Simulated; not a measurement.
# Ba6Sn2O2, r2SCAN: a self-consistent calculation at fixed positions

Program: an electronic-structure code (development build), plane waves with its own PAW datasets. The cell is disordered. It was generated, and needn't be a real material.

## Input

Lengths are in Å, energies in eV and positions fractional. Keys for the starting density, mixing and convergence are left out.

```yaml
crystal:
  lattice:
    - [7.719118, 0.344219, 0.036976]
    - [0.104214, 6.222305, -0.32152]
    - [0.252537, -2.057624, 7.553297]
  atoms:
    - { symbol: Ba, position: [0.909236, 0.449318, 0.747022] }
    - { symbol: Ba, position: [0.488697, 0.715744, 0.662109] }
    - { symbol: Ba, position: [0.596014, 0.11794, 0.434504] }
    - { symbol: Ba, position: [0.346168, 0.317633, 0.892536] }
    - { symbol: Ba, position: [0.783322, 0.055239, 0.987745] }
    - { symbol: Ba, position: [0.052516, 0.844144, 0.509134] }
    - { symbol: Sn, position: [0.184718, 0.875334, 0.976081] }
    - { symbol: Sn, position: [0.634257, 0.581778, 0.165584] }
    - { symbol: O, position: [0.143038, 0.256256, 0.176199] }
    - { symbol: O, position: [0.450614, 0.870954, 0.113409] }
kpoints:
  mp_grid: { grid: [3, 3, 3], shift: [0.5, 0.0, 0.0] }
magnetization:
  spin_polarized: false
scf:
  occupations: { method: fermi_dirac }
  lower_state_search: "off"
hamiltonian:
  pseudopotentials: { kind: paw }
  xc: r2scan
basis:
  ecutwfc: 500
```

## Result

- Free energy: -48999.5280 eV per cell, -4899.9528 eV per atom (its zero depends on the PAW datasets)
- Energy extrapolated to zero smearing: -48999.3741 eV per cell
- Valence electrons: 100
- k-points at the start of the run: 14
- Spin: not polarised

Electrons near each atom are the smooth valence density's integral over a sphere (radii in Å: Ba 1.40, Sn 1.40, O 0.95). The spheres may overlap, only waves up to 11 Å⁻¹ are summed, and the values aren't ionic charges.

| Atom | Electrons |
|---|---|
| Ba 1 | 7.44 |
| Ba 2 | 7.47 |
| Ba 3 | 7.41 |
| Ba 4 | 7.43 |
| Ba 5 | 7.43 |
| Ba 6 | 7.35 |
| Sn 7 | 12.21 |
| Sn 8 | 12.23 |
| O 9 | 5.41 |
| O 10 | 5.50 |

Long-wave Fourier components of the smooth valence density, as the integral over the cell of the density times exp(-iG·r), in electrons:

| h k l | d, Å | Re | Im |
|---|---|---|---|
| 1 0 0 | 7.704 | -8.58 | -1.38 |
| 0 0 1 | 7.435 | 20.5 | -0.19 |
| 0 1 0 | 5.906 | 6.42 | 9.52 |
| 0 1 -1 | 5.550 | 2.79 | 2.36 |
| 1 0 1 | 5.479 | 4.31 | -0.34 |
| 1 0 -1 | 5.230 | -6.31 | -16.0 |
| 1 1 0 | 4.860 | 7.07 | -13.4 |
| 1 1 -1 | 4.576 | 10.6 | -13.2 |
| 1 -1 0 | 4.531 | 1.72 | -4.82 |
| 1 -1 1 | 4.433 | 6.69 | -9.02 |
| 0 1 1 | 4.047 | 2.17 | -0.63 |
| 2 0 0 | 3.852 | 1.15 | -15.0 |
| 0 0 2 | 3.717 | 8.37 | -10.9 |
| 0 1 -2 | 3.715 | 11.9 | -1.64 |

This state isn't known to be the ground state.
